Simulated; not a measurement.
# S4Al2As2, PBE0: a self-consistent calculation at fixed positions

Program: an electronic-structure code (development build), plane waves with its own PAW datasets. The cell is a known structure type with other elements put in, at an estimated volume. It was generated, and needn't be a real material.

## Input

Lengths are in Å, energies in eV and positions fractional. Keys for the starting density, mixing and convergence are left out.

```yaml
crystal:
  lattice:
    - [0.0, 5.565011, 0.0]
    - [5.565011, 0.0, 0.0]
    - [2.782505, 2.782505, -5.458152]
  atoms:
    - { symbol: S, position: [0.375, 0.395, 0.75] }
    - { symbol: S, position: [0.605, 0.125, 0.25] }
    - { symbol: S, position: [0.875, 0.855, 0.75] }
    - { symbol: S, position: [0.145, 0.625, 0.25] }
    - { symbol: Al, position: [0.5, 0.5, 0.0] }
    - { symbol: Al, position: [0.25, 0.75, 0.5] }
    - { symbol: As, position: [0.0, 0.0, 0.0] }
    - { symbol: As, position: [0.75, 0.25, 0.5] }
kpoints:
  mp_grid: { grid: [2, 2, 2], shift: [0, 0, 0] }
magnetization:
  spin_polarized: false
scf:
  occupations: { method: methfessel_paxton, width: 0.244 }
hamiltonian:
  pseudopotentials: { kind: paw }
  xc: pbe0
basis:
  ecutwfc: 420
```

## Result

The hybrid ran on the mesh above. Its free energy and density were then corrected to a 4×4×4 mesh, by adding the change that a PBE run showed between the two meshes.

- Free energy: -14399.8867 eV per cell, -1799.9858 eV per atom (its zero depends on the PAW datasets)
- Valence electrons: 60
- k-points at the start of the run: 4
- Spin: not polarised

Electrons near each atom are the smooth valence density's integral over a sphere (radii in Å: S 1.32, Al 1.40, As 1.40). The spheres may overlap, only waves up to 11 Å⁻¹ are summed, and the values aren't ionic charges.

| Atom | Electrons |
|---|---|
| S 1 | 5.46 |
| S 2 | 5.46 |
| S 3 | 5.46 |
| S 4 | 5.46 |
| Al 5 | 2.23 |
| Al 6 | 2.23 |
| As 7 | 13.91 |
| As 8 | 13.91 |

Long-wave Fourier components of the smooth valence density, as its integral over the cell times exp(-iG·r), in electrons:

| h k l | d, Å | Re | Im |
|---|---|---|---|
| 0 1 0 | 4.958 | 10.3 | -10.3 |
| 0 1 1 | 4.958 | 10.3 | 10.3 |
| 1 0 0 | 4.958 | 10.3 | 10.3 |
| 1 0 1 | 4.958 | 10.3 | -10.3 |
| 1 -1 1 | 3.192 | 21.8 | 11.4 |
| 1 1 0 | 3.192 | 21.8 | 11.4 |
| 1 -1 -1 | 3.192 | 21.8 | -11.4 |
| 1 1 2 | 3.192 | 21.8 | -11.4 |
| 0 1 -1 | 3.046 | 10.1 | 10.1 |
| 1 0 2 | 3.046 | 10.1 | 10.1 |
| 1 0 -1 | 3.046 | 10.1 | -10.1 |
| 0 1 2 | 3.046 | 10.1 | -10.1 |
| 0 2 1 | 2.783 | 10.6 | 0.00 |
| 2 0 1 | 2.783 | 10.6 | 0.00 |

This state isn't known to be the ground state.
